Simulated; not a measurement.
# Cl10Pa2, r2SCAN: a self-consistent calculation at fixed positions

Program: an electronic-structure code (development build), plane waves with its own PAW datasets. The cell is strained, with displaced atoms. It was generated, and needn't be a real material.

## Input

Lengths are in Å, energies in eV and positions fractional. Keys for the starting density, mixing and convergence are left out.

```yaml
crystal:
  lattice:
    - [3.896642, 5.78633, -0.05436]
    - [4.107501, -5.934395, 0.018783]
    - [2.265538, 0.010697, -8.051968]
  atoms:
    - { symbol: Cl, position: [0.272897, 0.709989, 0.745874] }
    - { symbol: Cl, position: [0.698293, 0.269621, 0.263289] }
    - { symbol: Cl, position: [0.397937, 0.270616, 0.657073] }
    - { symbol: Cl, position: [0.737223, 0.601509, 0.842914] }
    - { symbol: Cl, position: [0.632691, 0.761433, 0.336555] }
    - { symbol: Cl, position: [0.247413, 0.367549, 0.169024] }
    - { symbol: Cl, position: [0.109227, 0.867583, 0.439501] }
    - { symbol: Cl, position: [0.146571, 0.868867, 0.048488] }
    - { symbol: Cl, position: [0.900158, 0.154812, 0.560599] }
    - { symbol: Cl, position: [0.879649, 0.111489, 0.922166] }
    - { symbol: Pa, position: [0.059619, 0.949813, 0.743889] }
    - { symbol: Pa, position: [0.928408, 0.089854, 0.252676] }
kpoints:
  mp_grid: { grid: [3, 3, 3], shift: [0.5, 0.5, 0.0] }
magnetization:
  spin_polarized: false
scf:
  occupations: { method: methfessel_paxton, width: 0.0295 }
  lower_state_search: "off"
hamiltonian:
  pseudopotentials: { kind: paw }
  xc: r2scan
basis:
  ecutwfc: 500
```

## Result

- Free energy: -38174.4858 eV per cell, -3181.2072 eV per atom (its zero depends on the PAW datasets)
- Energy extrapolated to zero smearing: -38174.4858 eV per cell
- Valence electrons: 96
- k-points at the start of the run: 14
- Spin: not polarised

Electrons near each atom are the smooth valence density's integral over a sphere (radii in Å: Cl 1.28, Pa 1.40). The spheres may overlap, only waves up to 11 Å⁻¹ are summed, and the values aren't ionic charges.

| Atom | Electrons |
|---|---|
| Cl 1 | 6.20 |
| Cl 2 | 6.29 |
| Cl 3 | 6.22 |
| Cl 4 | 6.20 |
| Cl 5 | 6.27 |
| Cl 6 | 6.35 |
| Cl 7 | 6.25 |
| Cl 8 | 6.21 |
| Cl 9 | 6.31 |
| Cl 10 | 6.33 |
| Pa 11 | 9.64 |
| Pa 12 | 9.84 |

Long-wave Fourier components of the smooth valence density, as its integral over the cell times exp(-iG·r), in electrons:

| h k l | d, Å | Re | Im |
|---|---|---|---|
| 0 0 1 | 8.041 | -1.60 | 0.88 |
| 0 1 0 | 6.546 | 22.5 | -2.99 |
| 1 0 0 | 6.318 | 23.3 | 0.22 |
| 1 -1 0 | 5.857 | 17.4 | 1.24 |
| 0 1 1 | 5.757 | -13.4 | 0.91 |
| 1 0 1 | 5.649 | 12.1 | 0.37 |
| 1 -1 1 | 4.764 | 12.4 | 1.19 |
| 1 -1 -1 | 4.705 | -13.0 | -2.23 |
| 0 1 -1 | 4.592 | 5.13 | 2.20 |
| 1 0 -1 | 4.486 | -5.75 | -1.69 |
| 0 0 2 | 4.021 | -18.3 | 1.69 |
| 1 1 1 | 3.914 | 0.16 | 2.08 |
| 1 1 0 | 3.845 | 28.1 | -0.58 |
| 0 1 2 | 3.837 | -11.2 | 4.00 |

This state isn't known to be the ground state.
